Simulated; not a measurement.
# Ba2Ga2Ni4Se8, r2SCAN: a self-consistent calculation at fixed positions

Program: an electronic-structure code (development build), plane waves with its own PAW datasets. The cell is a known structure type with other elements put in, at an estimated volume. It was generated, and needn't be a real material.

## Input

Lengths are in Å, energies in eV and positions fractional. Keys for the starting density, mixing and convergence are left out.

```yaml
crystal:
  lattice:
    - [-11.022085, 0.0, 0.0]
    - [0.0, -5.568425, 3.346367]
    - [0.0, 5.568425, 3.346367]
  atoms:
    - { symbol: Ba, position: [0.0, 0.63985, 0.63985] }
    - { symbol: Ba, position: [0.5, 0.63985, 0.63985] }
    - { symbol: Ga, position: [0.75, 0.3745, 0.07978] }
    - { symbol: Ga, position: [0.25, 0.07978, 0.3745] }
    - { symbol: Ni, position: [0.87152, 0.01201, 0.44133] }
    - { symbol: Ni, position: [0.12848, 0.44133, 0.01201] }
    - { symbol: Ni, position: [0.62848, 0.01201, 0.44133] }
    - { symbol: Ni, position: [0.37152, 0.44133, 0.01201] }
    - { symbol: Se, position: [0.92842, 0.63458, 0.13008] }
    - { symbol: Se, position: [0.07158, 0.13008, 0.63458] }
    - { symbol: Se, position: [0.57158, 0.63458, 0.13008] }
    - { symbol: Se, position: [0.42842, 0.13008, 0.63458] }
    - { symbol: Se, position: [0.75, 0.32628, 0.44406] }
    - { symbol: Se, position: [0.25, 0.44406, 0.32628] }
    - { symbol: Se, position: [0.75, 0.96954, 0.7494] }
    - { symbol: Se, position: [0.25, 0.7494, 0.96954] }
kpoints:
  mp_grid: { grid: [2, 3, 3], shift: [0.0, 0.5, 0.5] }
magnetization:
  spin_polarized: false
scf:
  occupations: { method: fermi_dirac }
  lower_state_search: "off"
hamiltonian:
  pseudopotentials: { kind: paw }
  xc: r2scan
basis:
  ecutwfc: 500
```

## Result

- Free energy: -86728.8898 eV per cell, -5420.5556 eV per atom (its zero depends on the PAW datasets)
- Energy extrapolated to zero smearing: -86728.6881 eV per cell
- Valence electrons: 246
- k-points at the start of the run: 8
- Spin: not polarised

Electrons near each atom are the smooth valence density's integral over a sphere (radii in Å: Ba 1.40, Ga 1.40, Ni 1.38, Se 1.40). The spheres may overlap, only waves up to 11 Å⁻¹ are summed, and the values aren't ionic charges.

| Atom | Electrons |
|---|---|
| Ba 1 | 7.34 |
| Ba 2 | 7.34 |
| Ga 3 | 11.94 |
| Ga 4 | 11.94 |
| Ni 5 | 17.50 |
| Ni 6 | 17.50 |
| Ni 7 | 17.50 |
| Ni 8 | 17.50 |
| Se 9 | 15.11 |
| Se 10 | 15.11 |
| Se 11 | 15.11 |
| Se 12 | 15.11 |
| Se 13 | 15.14 |
| Se 14 | 15.14 |
| Se 15 | 15.04 |
| Se 16 | 15.04 |

Long-wave Fourier components of the smooth valence density, as its integral over the cell times exp(-iG·r), in electrons:

| h k l | d, Å | Re | Im |
|---|---|---|---|
| 0 0 1 | 5.737 | -10.3 | -17.1 |
| 0 1 0 | 5.737 | -10.3 | -17.1 |
| 0 1 -1 | 5.568 | -82.2 | 0.00 |
| 2 0 0 | 5.511 | -33.2 | 0.00 |
| 1 0 1 | 5.089 | 3.19 | -31.4 |
| 1 0 -1 | 5.089 | -3.19 | -31.4 |
| 1 1 0 | 5.089 | -3.19 | 31.4 |
| 1 -1 0 | 5.089 | 3.19 | 31.4 |
| 1 1 -1 | 4.970 | 8.97 | 0.00 |
| 1 -1 1 | 4.970 | -8.97 | 0.00 |
| 2 0 1 | 3.974 | -2.81 | 21.5 |
| 2 0 -1 | 3.974 | -2.81 | -21.5 |
| 2 1 0 | 3.974 | -2.81 | 21.5 |
| 2 -1 0 | 3.974 | -2.81 | -21.5 |

This state isn't known to be the ground state.
